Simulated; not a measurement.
# Br2H2Sc2, a composed functional: a self-consistent calculation at fixed positions

Program: an electronic-structure code (development build), plane waves with its own PAW datasets. The cell is a known structure type with other elements put in, at an estimated volume. It was generated, and needn't be a real material.

## Input

Lengths are in Å, energies in eV and positions fractional. Keys for the starting density, mixing and convergence are left out.

```yaml
crystal:
  lattice:
    - [3.552562, 0.0, 0.0]
    - [0.0, 3.956597, 0.0]
    - [0.0, 0.0, 8.705054]
  atoms:
    - { symbol: Br, position: [0.25, 0.25, 0.16758] }
    - { symbol: Br, position: [0.75, 0.75, 0.83242] }
    - { symbol: H, position: [0.75, 0.75, 0.4679] }
    - { symbol: H, position: [0.25, 0.25, 0.5321] }
    - { symbol: Sc, position: [0.75, 0.25, 0.39341] }
    - { symbol: Sc, position: [0.25, 0.75, 0.60659] }
kpoints:
  mp_grid: { grid: [3, 3, 1], shift: [0, 0, 0] }
magnetization:
  spin_polarized: false
scf:
  occupations: { method: fermi_dirac }
hamiltonian:
  pseudopotentials: { kind: paw }
  xc: { preset: r2scan0, exx: 0.076 }
basis:
  ecutwfc: 500
```

## Result

The hybrid ran on the mesh above. Its free energy and density were then corrected to a 5×5×2 mesh, by adding the change that an r2SCAN run showed between the two meshes.

- Free energy: -9904.2473 eV per cell, -1650.7079 eV per atom (its zero depends on the PAW datasets)
- Valence electrons: 38
- k-points at the start of the run: 4
- Spin: not polarised

Electrons near each atom are the smooth valence density's integral over a sphere (radii in Å: Br 1.40, H 0.66, Sc 1.40). The spheres may overlap, only waves up to 11 Å⁻¹ are summed, and the values aren't ionic charges.

| Atom | Electrons |
|---|---|
| Br 1 | 6.14 |
| Br 2 | 6.14 |
| H 3 | 0.70 |
| H 4 | 0.70 |
| Sc 5 | 9.51 |
| Sc 6 | 9.51 |

Long-wave Fourier components of the smooth valence density, as its integral over the cell times exp(-iG·r), in electrons:

| h k l | d, Å | Re | Im |
|---|---|---|---|
| 0 0 1 | 8.705 | -11.3 | 0.00 |
| 0 0 2 | 4.353 | 0.63 | 0.00 |
| 0 1 1 | 3.602 | -15.2 | 0.00 |
| 0 1 -1 | 3.602 | 15.2 | 0.00 |
| 1 0 1 | 3.289 | 2.60 | 0.00 |
| 1 0 -1 | 3.289 | -2.60 | 0.00 |
| 0 1 2 | 2.928 | 6.83 | 0.00 |
| 0 1 -2 | 2.928 | -6.83 | 0.00 |
| 0 0 3 | 2.902 | -1.54 | 0.00 |
| 1 0 2 | 2.752 | -15.8 | 0.00 |
| 1 0 -2 | 2.752 | 15.8 | 0.00 |
| 1 1 0 | 2.643 | 5.63 | 0.00 |
| 1 -1 0 | 2.643 | -5.63 | 0.00 |
| 1 1 1 | 2.529 | -9.06 | 0.00 |

This state isn't known to be the ground state.
